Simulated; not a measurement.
# SrCrO3, a composed functional: a self-consistent calculation at fixed positions

Program: an electronic-structure code (development build), plane waves with its own PAW datasets. The cell is a known structure type with other elements put in, at an estimated volume. It was generated, and needn't be a real material.

## Input

Lengths are in Å, energies in eV and positions fractional. Keys for the starting density, mixing and convergence are left out.

```yaml
crystal:
  lattice:
    - [3.86672094, 0.0, 0.0]
    - [0.0, 3.86672094, 0.0]
    - [0.0, 0.0, 3.86672094]
  atoms:
    - { symbol: Sr, position: [0.0, 0.0, 0.0] }
    - { symbol: Cr, position: [0.5, 0.5, 0.5], spin: 3.0 }
    - { symbol: O, position: [0.5, 0.5, 0.0] }
    - { symbol: O, position: [0.0, 0.5, 0.5] }
    - { symbol: O, position: [0.5, 0.0, 0.5] }
kpoints:
  mp_grid: { grid: [3, 3, 3], shift: [0, 0, 0] }
magnetization:
  spin_polarized: true
scf:
  occupations: { method: cold, width: 0.0226 }
hamiltonian:
  pseudopotentials: { kind: paw }
  xc: { preset: r2scan0, exx: 0.303 }
basis:
  ecutwfc: 500
```

## Result

The hybrid ran on the mesh above. Its free energy and density were then corrected to a 5×5×5 mesh, by adding the change that an r2SCAN run showed between the two meshes.

- Free energy: -8644.7738 eV per cell, -1728.9548 eV per atom (its zero depends on the PAW datasets)
- Valence electrons: 42
- Spin: collinear
- Total spin moment of the cell: about 2.0 μB

Electrons near each atom are the smooth valence density's integral over a sphere (radii in Å: Sr 1.40, Cr 1.40, O 0.95). The spheres may overlap, only waves up to 11 Å⁻¹ are summed, and the values aren't ionic charges. The spin moments are the program's own, from other spheres that don't overlap.

| Atom | Electrons | Spin moment, μB |
|---|---|---|
| Sr 1 | 8.03 | 0.00 |
| Cr 2 | 14.29 | 1.73 |
| O 3 | 5.78 | 0.00 |
| O 4 | 5.78 | 0.00 |
| O 5 | 5.78 | 0.00 |

Long-wave Fourier components of the smooth valence density, as its integral over the cell times exp(-iG·r), in electrons:

| h k l | d, Å | Re | Im |
|---|---|---|---|
| 0 0 1 | 3.867 | -9.59 | 0.00 |
| 0 1 0 | 3.867 | -9.59 | 0.00 |
| 1 0 0 | 3.867 | -9.59 | 0.00 |
| 0 1 1 | 2.734 | 8.32 | 0.00 |
| 0 1 -1 | 2.734 | 8.37 | 0.00 |
| 1 0 1 | 2.734 | 8.37 | 0.00 |
| 1 0 -1 | 2.734 | 8.32 | 0.00 |
| 1 1 0 | 2.734 | 8.32 | 0.00 |
| 1 -1 0 | 2.734 | 8.37 | 0.00 |
| 1 1 1 | 2.232 | 6.26 | 0.00 |
| 1 1 -1 | 2.232 | 6.26 | 0.00 |
| 1 -1 1 | 2.232 | 6.24 | 0.00 |
| 1 -1 -1 | 2.232 | 6.26 | 0.00 |
| 0 0 2 | 1.933 | 17.0 | 0.00 |

This state isn't known to be the ground state. A hybrid can settle in a wrong state on a partly filled d or f shell, so these values are doubtful.
